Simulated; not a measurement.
# TeSe2MgO11, PBE: a self-consistent calculation at fixed positions

Program: an electronic-structure code (development build), plane waves with its own PAW datasets. The cell is a crystal's, with a point defect. It was generated, and needn't be a real material.

## Input

Lengths are in Å, energies in eV and positions fractional. Keys for the starting density, mixing and convergence are left out.

```yaml
crystal:
  lattice:
    - [2.782231, 4.899396, 0.105542]
    - [-2.746864, 4.878977, 0.203749]
    - [-0.179548, 0.326469, 10.34887]
  atoms:
    - { symbol: Te, position: [0.997149, 0.007769, 0.999891] }
    - { symbol: Se, position: [0.334405, 0.3276, 0.996433] }
    - { symbol: Se, position: [0.667388, 0.665388, 0.003762] }
    - { symbol: Mg, position: [0.001612, 0.998534, 0.502638] }
    - { symbol: O, position: [0.31019, 0.686405, 0.101673] }
    - { symbol: O, position: [0.004887, 0.307873, 0.106482] }
    - { symbol: O, position: [0.694743, 0.993506, 0.10338] }
    - { symbol: O, position: [0.999833, 0.691448, 0.894675] }
    - { symbol: O, position: [0.691811, 0.310812, 0.894866] }
    - { symbol: O, position: [0.325798, 0.98931, 0.897216] }
    - { symbol: O, position: [0.309935, 0.690292, 0.381009] }
    - { symbol: O, position: [0.002227, 0.303162, 0.374786] }
    - { symbol: O, position: [0.700113, 0.004192, 0.376631] }
    - { symbol: O, position: [0.694361, 0.31296, 0.623215] }
    - { symbol: O, position: [0.298767, 0.000331, 0.624135] }
kpoints:
  mp_grid: { grid: [4, 4, 2], shift: [0.0, 0.5, 0.0] }
magnetization:
  spin_polarized: false
scf:
  occupations: { method: fermi_dirac }
  lower_state_search: "off"
hamiltonian:
  pseudopotentials: { kind: paw }
  xc: pbe
basis:
  ecutwfc: 420
```

## Result

- Free energy: -26047.8791 eV per cell, -1736.5253 eV per atom (its zero depends on the PAW datasets)
- Energy extrapolated to zero smearing: -26047.4519 eV per cell
- Valence electrons: 124
- k-points at the start of the run: 16
- Spin: not polarised

Electrons near each atom are the smooth valence density's integral over a sphere (radii in Å: Te 1.40, Se 1.40, Mg 1.40, O 0.95). The spheres may overlap, only waves up to 11 Å⁻¹ are summed, and the values aren't ionic charges.

| Atom | Electrons |
|---|---|
| Te 1 | 14.59 |
| Se 2 | 14.72 |
| Se 3 | 14.76 |
| Mg 4 | 9.17 |
| O 5 | 5.54 |
| O 6 | 5.52 |
| O 7 | 5.55 |
| O 8 | 5.51 |
| O 9 | 5.56 |
| O 10 | 5.54 |
| O 11 | 5.16 |
| O 12 | 5.17 |
| O 13 | 5.16 |
| O 14 | 5.18 |
| O 15 | 5.19 |

Long-wave Fourier components of the smooth valence density, as its integral over the cell times exp(-iG·r), in electrons:

| h k l | d, Å | Re | Im |
|---|---|---|---|
| 0 0 1 | 10.329 | 42.5 | -3.86 |
| 0 0 2 | 5.164 | 56.8 | 5.20 |
| 1 1 0 | 4.882 | 15.3 | -5.81 |
| 1 0 0 | 4.828 | 7.98 | 0.31 |
| 0 1 0 | 4.791 | 15.2 | -5.49 |
| 1 1 1 | 4.526 | -8.31 | 4.79 |
| 0 1 1 | 4.452 | -6.60 | 4.40 |
| 1 0 1 | 4.374 | -5.48 | -3.38 |
| 1 0 -1 | 4.373 | -6.41 | 4.38 |
| 1 1 -1 | 4.309 | -14.6 | 1.69 |
| 0 1 -1 | 4.247 | -13.3 | 1.84 |
| 1 1 2 | 3.665 | 1.42 | -2.15 |
| 0 1 2 | 3.626 | 3.80 | -1.77 |
| 1 0 2 | 3.527 | 6.79 | 3.75 |

This state isn't known to be the ground state.
